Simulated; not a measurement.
# CsOsF3, B3LYP: a self-consistent calculation at fixed positions

Program: an electronic-structure code (development build), plane waves with its own PAW datasets. The cell is a known structure type with other elements put in, at an estimated volume. It was generated, and needn't be a real material.

## Input

Lengths are in Å, energies in eV and positions fractional. Keys for the starting density, mixing and convergence are left out.

```yaml
crystal:
  lattice:
    - [4.16044832, 0.0, 0.0]
    - [0.0, 4.16044832, 0.0]
    - [0.0, 0.0, 4.16044832]
  atoms:
    - { symbol: Cs, position: [0.0, 0.0, 0.0], spin: 0.0 }
    - { symbol: Os, position: [0.5, 0.5, 0.5], spin: 2.0 }
    - { symbol: F, position: [0.5, 0.5, 0.0], spin: 0.0 }
    - { symbol: F, position: [0.0, 0.5, 0.5], spin: 0.0 }
    - { symbol: F, position: [0.5, 0.0, 0.5], spin: 0.0 }
kpoints:
  mp_grid: { grid: [3, 3, 3], shift: [0, 0, 0] }
magnetization:
  spin_polarized: true
scf:
  occupations: { method: gaussian, width: 0.0124 }
hamiltonian:
  pseudopotentials: { kind: paw }
  xc: b3lyp
basis:
  ecutwfc: 420
```

## Result

The hybrid ran on the mesh above. Its free energy and density were then corrected to a 4×4×4 mesh, by adding the change that a BLYP run showed between the two meshes.

- Free energy: -19515.6023 eV per cell, -3903.1205 eV per atom (its zero depends on the PAW datasets)
- Valence electrons: 46
- k-points at the start of the run: 4
- Spin: collinear, with every site's spin moment under 0.01 μB

Electrons near each atom are the smooth valence density's integral over a sphere (radii in Å: Cs 1.40, Os 1.40, F 0.96). The spheres may overlap, only waves up to 11 Å⁻¹ are summed, and the values aren't ionic charges.

| Atom | Electrons |
|---|---|
| Cs 1 | 6.78 |
| Os 2 | 14.93 |
| F 3 | 6.81 |
| F 4 | 6.81 |
| F 5 | 6.81 |

Long-wave Fourier components of the smooth valence density, as its integral over the cell times exp(-iG·r), in electrons:

| h k l | d, Å | Re | Im |
|---|---|---|---|
| 0 0 1 | 4.160 | -12.9 | 0.00 |
| 0 1 0 | 4.160 | -12.9 | 0.00 |
| 1 0 0 | 4.160 | -12.9 | 0.00 |
| 0 1 1 | 2.942 | 6.38 | 0.00 |
| 0 1 -1 | 2.942 | 6.38 | 0.00 |
| 1 0 1 | 2.942 | 6.38 | 0.00 |
| 1 0 -1 | 2.942 | 6.38 | 0.00 |
| 1 1 0 | 2.942 | 6.38 | 0.00 |
| 1 -1 0 | 2.942 | 6.38 | 0.00 |
| 1 1 1 | 2.402 | 8.83 | 0.00 |
| 1 1 -1 | 2.402 | 8.83 | 0.00 |
| 1 -1 1 | 2.402 | 8.83 | 0.00 |
| 1 -1 -1 | 2.402 | 8.83 | 0.00 |
| 0 0 2 | 2.080 | 18.8 | 0.00 |

This state isn't known to be the ground state.
